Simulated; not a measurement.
# Ga2Na3P4K4, r2SCAN: a self-consistent calculation at fixed positions

Program: an electronic-structure code (development build), plane waves with its own PAW datasets. The system is an isolated atom, molecule or cluster in a periodic box.

## Input

Lengths are in Å, energies in eV and positions fractional. Keys for the starting density, mixing and convergence are left out.

```yaml
crystal:
  lattice:
    - [14.878988, 0.0, 0.0]
    - [0.0, 14.878988, 0.0]
    - [0.0, 0.0, 14.878988]
  atoms:
    - { symbol: Ga, position: [0.277432427, 0.5, 0.5] }
    - { symbol: Na, position: [0.5, 0.5, 0.5] }
    - { symbol: P, position: [0.365773948, 0.410287046, 0.607716244] }
    - { symbol: K, position: [0.392219427, 0.32907917, 0.392283756] }
    - { symbol: P, position: [0.365773948, 0.589712954, 0.392283756] }
    - { symbol: Ga, position: [0.722567573, 0.5, 0.5] }
    - { symbol: P, position: [0.634226052, 0.410287046, 0.392283756] }
    - { symbol: K, position: [0.607780573, 0.32907917, 0.607716244] }
    - { symbol: Na, position: [0.5, 0.5, 0.284567513] }
    - { symbol: K, position: [0.607780573, 0.67092083, 0.392283756] }
    - { symbol: K, position: [0.392219427, 0.67092083, 0.607716244] }
    - { symbol: Na, position: [0.5, 0.5, 0.715432487] }
    - { symbol: P, position: [0.634226052, 0.589712954, 0.607716244] }
kpoints:
  mp_grid: { grid: [1, 1, 1], shift: [0.0, 0.0, 0.0] }
magnetization:
  spin_polarized: true
scf:
  occupations: { method: fermi_dirac, width: 0.0668 }
hamiltonian:
  pseudopotentials: { kind: paw }
  xc: r2scan
basis:
  ecutwfc: 500
```

## Result

- Free energy: -21250.3799 eV per cell, -1634.6446 eV per atom (its zero depends on the PAW datasets)
- Energy extrapolated to zero smearing: -21250.3221 eV per cell
- Valence electrons: 109
- k-points at the start of the run: 1 (the crystal's symmetry wasn't imposed)
- Spin: collinear
- Total spin moment of the cell: about 0.9 μB

Electrons near each atom are the smooth valence density's integral over a sphere (radii in Å: Ga 1.40, Na 1.40, P 1.39, K 1.40). The spheres may overlap, only waves up to 11 Å⁻¹ are summed, and the values aren't ionic charges. The spin moments are the program's own, from other spheres that don't overlap.

| Atom | Electrons | Spin moment, μB |
|---|---|---|
| Ga 1 | 11.82 | 0.07 |
| Na 2 | 8.39 | 0.01 |
| P 3 | 4.20 | 0.22 |
| K 4 | 7.80 | -0.01 |
| P 5 | 4.20 | 0.22 |
| Ga 6 | 11.81 | -0.09 |
| P 7 | 4.21 | 0.02 |
| K 8 | 7.80 | 0.01 |
| Na 9 | 8.23 | 0.00 |
| K 10 | 7.80 | 0.01 |
| K 11 | 7.80 | -0.01 |
| Na 12 | 8.23 | 0.00 |
| P 13 | 4.21 | 0.02 |

Long-wave Fourier components of the smooth valence density, as its integral over the cell times exp(-iG·r), in electrons:

| h k l | d, Å | Re | Im |
|---|---|---|---|
| 0 0 1 | 14.879 | -80.7 | 0.00 |
| 0 1 0 | 14.879 | -85.6 | 0.00 |
| 1 0 0 | 14.879 | -70.3 | 0.02 |
| 0 1 1 | 10.521 | 63.0 | 0.00 |
| 0 1 -1 | 10.521 | 63.0 | 0.00 |
| 1 0 1 | 10.521 | 46.9 | 0.00 |
| 1 0 -1 | 10.521 | 46.9 | 0.00 |
| 1 1 0 | 10.521 | 53.3 | -0.01 |
| 1 -1 0 | 10.521 | 53.3 | -0.01 |
| 1 1 1 | 8.590 | -34.1 | 5.56 |
| 1 1 -1 | 8.590 | -34.1 | -5.57 |
| 1 -1 1 | 8.590 | -34.1 | -5.57 |
| 1 -1 -1 | 8.590 | -34.1 | 5.56 |
| 0 0 2 | 7.439 | 28.3 | 0.00 |

This state isn't known to be the ground state.
